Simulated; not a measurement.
# P2ZrH2O6, a composed functional: a self-consistent calculation at fixed positions

Program: an electronic-structure code (development build), plane waves with its own PAW datasets. The cell matches entry 1529538 of the Crystallography Open Database, at 1.048 times its volume per atom.

## Input

Lengths are in Å, energies in eV and positions fractional. Keys for the starting density, mixing and convergence are left out.

```yaml
crystal:
  lattice:
    - [5.504298, 0.0, 0.0]
    - [-2.752149, 4.766866, 0.0]
    - [0.0, 0.0, 5.667862]
  atoms:
    - { symbol: P, position: [0.3333, 0.6667, 0.298] }
    - { symbol: P, position: [0.6667, 0.3333, 0.702] }
    - { symbol: Zr, position: [0.0, 0.0, 0.0] }
    - { symbol: H, position: [0.3333, 0.6667, 0.554] }
    - { symbol: H, position: [0.6667, 0.3333, 0.446] }
    - { symbol: O, position: [0.18, 0.82, 0.214] }
    - { symbol: O, position: [0.18, 0.36, 0.214] }
    - { symbol: O, position: [0.64, 0.82, 0.214] }
    - { symbol: O, position: [0.82, 0.18, 0.786] }
    - { symbol: O, position: [0.82, 0.64, 0.786] }
    - { symbol: O, position: [0.36, 0.18, 0.786] }
kpoints:
  mp_grid: { grid: [4, 4, 3], shift: [0.0, 0.0, 0.0] }
magnetization:
  spin_polarized: false
scf:
  occupations: { method: fermi_dirac }
  lower_state_search: "off"
hamiltonian:
  pseudopotentials: { kind: paw }
  xc: { exchange: rpbe, correlation: lda }
basis:
  ecutwfc: 420
```

## Result

- Free energy: -9289.1607 eV per cell, -844.4692 eV per atom (its zero depends on the PAW datasets)
- Energy extrapolated to zero smearing: -9289.1607 eV per cell
- Valence electrons: 60
- k-points at the start of the run: 17
- Spin: not polarised

Electrons near each atom are the smooth valence density's integral over a sphere (radii in Å: P 1.39, Zr 1.40, H 0.66, O 0.95). The spheres may overlap, only waves up to 11 Å⁻¹ are summed, and the values aren't ionic charges.

| Atom | Electrons |
|---|---|
| P 1 | 8.57 |
| P 2 | 8.57 |
| Zr 3 | 10.09 |
| H 4 | 0.76 |
| H 5 | 0.76 |
| O 6 | 5.95 |
| O 7 | 5.95 |
| O 8 | 5.95 |
| O 9 | 5.95 |
| O 10 | 5.95 |
| O 11 | 5.95 |

Long-wave Fourier components of the smooth valence density, as the integral over the cell of the density times exp(-iG·r), in electrons:

| h k l | d, Å | Re | Im |
|---|---|---|---|
| 0 0 1 | 5.668 | 13.0 | 0.00 |
| 0 1 0 | 4.767 | 6.93 | 0.00 |
| 1 0 0 | 4.767 | 6.93 | 0.00 |
| 1 -1 0 | 4.767 | 6.92 | 0.00 |
| 1 0 1 | 3.648 | -4.55 | 0.00 |
| 1 0 -1 | 3.648 | 22.1 | 0.00 |
| 0 1 1 | 3.648 | 22.1 | 0.00 |
| 0 1 -1 | 3.648 | -4.55 | 0.00 |
| 1 -1 1 | 3.648 | 22.1 | 0.00 |
| 1 -1 -1 | 3.648 | -4.54 | 0.00 |
| 0 0 2 | 2.834 | -19.1 | 0.00 |
| 1 1 0 | 2.752 | 0.93 | 0.00 |
| 2 -1 0 | 2.752 | 0.93 | 0.00 |
| 1 -2 0 | 2.752 | 0.93 | 0.00 |

This state isn't known to be the ground state.
